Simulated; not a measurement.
# Rh4Pr2, r2SCAN: a self-consistent calculation at fixed positions

Program: an electronic-structure code (development build), plane waves with its own PAW datasets. The cell is strained, with displaced atoms. It was generated, and needn't be a real material.

## Input

Lengths are in Å, energies in eV and positions fractional. Keys for the starting density, mixing and convergence are left out.

```yaml
crystal:
  lattice:
    - [0.063551, 3.822881, 3.713976]
    - [3.72636, 0.036731, 3.740797]
    - [3.762363, 3.885704, 0.000728]
  atoms:
    - { symbol: Rh, position: [0.632669, 0.651163, 0.588755] }
    - { symbol: Rh, position: [0.102346, 0.627349, 0.605308] }
    - { symbol: Rh, position: [0.65005, 0.616199, 0.069127] }
    - { symbol: Rh, position: [0.620452, 0.11278, 0.621047] }
    - { symbol: Pr, position: [0.991712, 0.022913, 0.993128] }
    - { symbol: Pr, position: [0.210243, 0.257716, 0.286521] }
kpoints:
  mp_grid: { grid: [4, 4, 4], shift: [0.5, 0.5, 0.0] }
magnetization:
  spin_polarized: false
scf:
  occupations: { method: fermi_dirac, width: 0.0946 }
  lower_state_search: standard
hamiltonian:
  pseudopotentials: { kind: paw }
  xc: r2scan
basis:
  ecutwfc: 500
```

## Result

- Free energy: -39559.9141 eV per cell, -6593.3190 eV per atom (its zero depends on the PAW datasets)
- Energy extrapolated to zero smearing: -39559.6605 eV per cell
- Valence electrons: 94
- k-points at the start of the run: 32
- Spin: not polarised

Electrons near each atom are the smooth valence density's integral over a sphere (radii in Å: Rh 1.40, Pr 1.40). The spheres may overlap, only waves up to 11 Å⁻¹ are summed, and the values aren't ionic charges.

| Atom | Electrons |
|---|---|
| Rh 1 | 16.54 |
| Rh 2 | 16.59 |
| Rh 3 | 16.53 |
| Rh 4 | 16.52 |
| Pr 5 | 10.60 |
| Pr 6 | 10.59 |

Long-wave Fourier components of the smooth valence density, as its integral over the cell times exp(-iG·r), in electrons:

| h k l | d, Å | Re | Im |
|---|---|---|---|
| 1 1 1 | 4.377 | -3.98 | -16.4 |
| 0 0 1 | 4.375 | -13.3 | 11.3 |
| 0 1 0 | 4.321 | -9.22 | 11.3 |
| 1 0 0 | 4.280 | -5.61 | 14.4 |
| 1 0 1 | 3.835 | -2.86 | 0.11 |
| 1 1 0 | 3.727 | -6.70 | -1.97 |
| 0 1 1 | 3.712 | -3.78 | 0.29 |
| 1 1 2 | 2.703 | 10.3 | -4.08 |
| 0 1 -1 | 2.682 | 8.59 | -2.73 |
| 2 1 1 | 2.663 | 9.55 | 0.02 |
| 1 2 1 | 2.640 | 8.42 | 3.31 |
| 1 -1 0 | 2.632 | 8.46 | 0.28 |
| 1 0 -1 | 2.620 | 9.10 | 4.03 |
| 1 0 2 | 2.319 | 11.4 | 18.2 |

This state isn't known to be the ground state.
